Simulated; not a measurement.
# Hf4Si4Pd4, r2SCAN: a self-consistent calculation at fixed positions

Program: an electronic-structure code (development build), plane waves with its own PAW datasets. The cell matches entry 1522279 of the Crystallography Open Database, at 1.015 times its volume per atom.

## Input

Lengths are in Å, energies in eV and positions fractional. Keys for the starting density, mixing and convergence are left out.

```yaml
crystal:
  lattice:
    - [6.60291, 0.0, 0.0]
    - [0.0, 3.893405, 0.0]
    - [0.0, 0.0, 7.602894]
  atoms:
    - { symbol: Hf, position: [0.0274, 0.25, 0.1815] }
    - { symbol: Hf, position: [0.4726, 0.75, 0.6815] }
    - { symbol: Hf, position: [0.5274, 0.25, 0.3185] }
    - { symbol: Hf, position: [0.9726, 0.75, 0.8185] }
    - { symbol: Si, position: [0.7645, 0.25, 0.6312] }
    - { symbol: Si, position: [0.7355, 0.75, 0.1312] }
    - { symbol: Si, position: [0.2645, 0.25, 0.8688] }
    - { symbol: Si, position: [0.2355, 0.75, 0.3688] }
    - { symbol: Pd, position: [0.1426, 0.25, 0.559] }
    - { symbol: Pd, position: [0.3574, 0.75, 0.059] }
    - { symbol: Pd, position: [0.6426, 0.25, 0.941] }
    - { symbol: Pd, position: [0.8574, 0.75, 0.441] }
kpoints:
  mp_grid: { grid: [3, 5, 3], shift: [0.5, 0.0, 0.0] }
magnetization:
  spin_polarized: false
scf:
  occupations: { method: fermi_dirac }
  lower_state_search: "off"
hamiltonian:
  pseudopotentials: { kind: paw }
  xc: r2scan
basis:
  ecutwfc: 500
```

## Result

- Free energy: -93443.1529 eV per cell, -7786.9294 eV per atom (its zero depends on the PAW datasets)
- Energy extrapolated to zero smearing: -93443.1128 eV per cell
- Valence electrons: 192
- k-points at the start of the run: 12
- Spin: not polarised

Electrons near each atom are the smooth valence density's integral over a sphere (radii in Å: Hf 1.40, Si 1.40, Pd 1.40). The spheres may overlap, only waves up to 11 Å⁻¹ are summed, and the values aren't ionic charges.

| Atom | Electrons |
|---|---|
| Hf 1 | 23.94 |
| Hf 2 | 23.94 |
| Hf 3 | 23.94 |
| Hf 4 | 23.94 |
| Si 5 | 3.77 |
| Si 6 | 3.77 |
| Si 7 | 3.77 |
| Si 8 | 3.77 |
| Pd 9 | 17.61 |
| Pd 10 | 17.61 |
| Pd 11 | 17.61 |
| Pd 12 | 17.61 |

Long-wave Fourier components of the smooth valence density, as its integral over the cell times exp(-iG·r), in electrons:

| h k l | d, Å | Re | Im |
|---|---|---|---|
| 1 0 1 | 4.985 | 0.21 | 0.00 |
| 1 0 -1 | 4.985 | 0.21 | 0.00 |
| 0 0 2 | 3.801 | -12.1 | 0.00 |
| 0 1 1 | 3.465 | -45.5 | 0.00 |
| 0 1 -1 | 3.465 | 45.5 | 0.00 |
| 2 0 0 | 3.301 | 52.9 | 0.00 |
| 1 0 2 | 3.295 | -30.3 | 0.00 |
| 1 0 -2 | 3.295 | 30.3 | 0.00 |
| 1 1 1 | 3.068 | 26.4 | 0.00 |
| 1 1 -1 | 3.068 | 26.4 | 0.00 |
| 1 -1 1 | 3.068 | -26.4 | 0.00 |
| 1 -1 -1 | 3.068 | -26.4 | 0.00 |
| 2 0 1 | 3.028 | -5.40 | 0.00 |
| 2 0 -1 | 3.028 | 5.40 | 0.00 |

This state isn't known to be the ground state.
